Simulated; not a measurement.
# ZnAl2Se4, BLYP: a self-consistent calculation at fixed positions

Program: an electronic-structure code (development build), plane waves with its own PAW datasets. The cell is strained, with displaced atoms. It was generated, and needn't be a real material.

## Input

Lengths are in Å, energies in eV and positions fractional. Keys for the starting density, mixing and convergence are left out.

```yaml
crystal:
  lattice:
    - [0.156772, 5.382157, 0.057281]
    - [5.625504, 0.156772, -0.078236]
    - [2.968621, 2.712735, -5.485067]
  atoms:
    - { symbol: Zn, position: [0.988167, 0.99034, 0.006349] }
    - { symbol: Al, position: [0.754594, 0.235074, 0.500205] }
    - { symbol: Se, position: [0.382804, 0.406905, 0.738775] }
    - { symbol: Se, position: [0.602693, 0.12469, 0.253246] }
    - { symbol: Se, position: [0.880667, 0.864055, 0.739552] }
    - { symbol: Se, position: [0.139779, 0.626236, 0.255757] }
    - { symbol: Al, position: [0.502881, 0.495724, 0.000842] }
kpoints:
  mp_grid: { grid: [4, 4, 4], shift: [0.5, 0.5, 0.0] }
magnetization:
  spin_polarized: false
scf:
  occupations: { method: fermi_dirac }
  lower_state_search: "off"
hamiltonian:
  pseudopotentials: { kind: paw }
  xc: blyp
basis:
  ecutwfc: 420
```

## Result

- Free energy: -26336.3344 eV per cell, -3762.3335 eV per atom (its zero depends on the PAW datasets)
- Energy extrapolated to zero smearing: -26336.3344 eV per cell
- Valence electrons: 82
- k-points at the start of the run: 32
- Spin: not polarised

Electrons near each atom are the smooth valence density's integral over a sphere (radii in Å: Zn 1.40, Al 1.40, Se 1.40). The spheres may overlap, only waves up to 11 Å⁻¹ are summed, and the values aren't ionic charges.

| Atom | Electrons |
|---|---|
| Zn 1 | 11.35 |
| Al 2 | 2.24 |
| Se 3 | 15.14 |
| Se 4 | 15.27 |
| Se 5 | 15.25 |
| Se 6 | 15.21 |
| Al 7 | 2.47 |

Long-wave Fourier components of the smooth valence density, as its integral over the cell times exp(-iG·r), in electrons:

| h k l | d, Å | Re | Im |
|---|---|---|---|
| 0 0 1 | 5.472 | 7.79 | -0.45 |
| 0 1 1 | 5.057 | 6.27 | -1.15 |
| 0 1 0 | 4.939 | 6.47 | 1.95 |
| 1 0 0 | 4.867 | 6.36 | 0.06 |
| 1 0 1 | 4.782 | 6.15 | 1.26 |
| 1 1 1 | 4.000 | 9.47 | 1.68 |
| 1 -1 0 | 3.776 | 9.24 | 0.12 |
| 1 1 2 | 3.235 | 9.86 | -45.0 |
| 1 1 0 | 3.223 | 11.9 | 46.5 |
| 1 -1 -1 | 3.160 | 10.1 | -44.6 |
| 0 1 2 | 3.101 | 9.92 | -2.75 |
| 1 -1 1 | 3.058 | 7.54 | 43.6 |
| 1 0 -1 | 3.050 | 9.88 | -0.90 |
| 0 1 -1 | 3.020 | 10.3 | 2.90 |

This state isn't known to be the ground state.
